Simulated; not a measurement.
# CoFe, PBE: a self-consistent calculation at fixed positions

Program: an electronic-structure code (development build), plane waves with its own PAW datasets. The cell is a known structure type with other elements put in, at an estimated volume. It was generated, and needn't be a real material.

## Input

Lengths are in Å, energies in eV and positions fractional. Keys for the starting density, mixing and convergence are left out.

```yaml
crystal:
  lattice:
    - [2.81359114, 0.0, 0.0]
    - [0.0, 2.81359114, 0.0]
    - [0.0, 0.0, 2.81359114]
  atoms:
    - { symbol: Co, position: [0.0, 0.0, 0.0], spin: 1.91, spin_axis: [-0.23052, 0.65007, 0.72407] }
    - { symbol: Fe, position: [0.5, 0.5, 0.5], spin: 2.54, spin_axis: [-0.35946, -0.93006, -0.07598] }
kpoints:
  mp_grid: { grid: [6, 6, 6], shift: [0.5, 0.5, 0.5] }
magnetization:
  noncollinear: true
  spin_orbit: false
scf:
  occupations: { method: fermi_dirac }
hamiltonian:
  pseudopotentials: { kind: paw }
  xc: pbe
basis:
  ecutwfc: 420
```

## Result

The moments were held by a constraint that the input above leaves out: spin_locking {"lock_directions": true}.

- Free energy: -9606.0925 eV per cell, -4803.0463 eV per atom (its zero depends on the PAW datasets)
- Energy extrapolated to zero smearing: -9606.0112 eV per cell
- Valence electrons: 33
- k-points at the start of the run: 10
- Spin: spinor wavefunctions
- Total spin moment of the cell: about (-0.9, -2.3, -0.2) μB

Electrons near each atom are the smooth valence density's integral over a sphere (radii in Å: Co 1.39, Fe 1.40). The spheres may overlap, only waves up to 11 Å⁻¹ are summed, and the values aren't ionic charges. The spin moments are the program's own, under a smooth weight round each atom that overlaps its neighbours', so an atom can show some of a neighbour's spin and they needn't add up to the total.

| Atom | Electrons | Spin moment (x, y, z), μB |
|---|---|---|
| Co 1 | 17.01 | -0.03, -0.07, -0.01 |
| Fe 2 | 15.97 | -0.84, -2.18, -0.18 |

Long-wave Fourier components of the smooth valence density, as its integral over the cell times exp(-iG·r), in electrons:

| h k l | d, Å | Re | Im |
|---|---|---|---|
| 0 0 1 | 2.814 | 1.20 | 0.00 |
| 0 1 0 | 2.814 | 1.20 | 0.00 |
| 1 0 0 | 2.814 | 1.20 | 0.00 |
| 0 1 1 | 1.990 | 17.8 | 0.00 |
| 0 1 -1 | 1.990 | 17.8 | 0.00 |
| 1 0 1 | 1.990 | 17.8 | 0.00 |
| 1 0 -1 | 1.990 | 17.8 | 0.00 |
| 1 1 0 | 1.990 | 17.8 | 0.00 |
| 1 -1 0 | 1.990 | 17.8 | 0.00 |
| 1 1 1 | 1.624 | 1.12 | 0.00 |
| 1 1 -1 | 1.624 | 1.12 | 0.00 |
| 1 -1 1 | 1.624 | 1.12 | 0.00 |
| 1 -1 -1 | 1.624 | 1.12 | 0.00 |
| 0 0 2 | 1.407 | 11.9 | 0.00 |
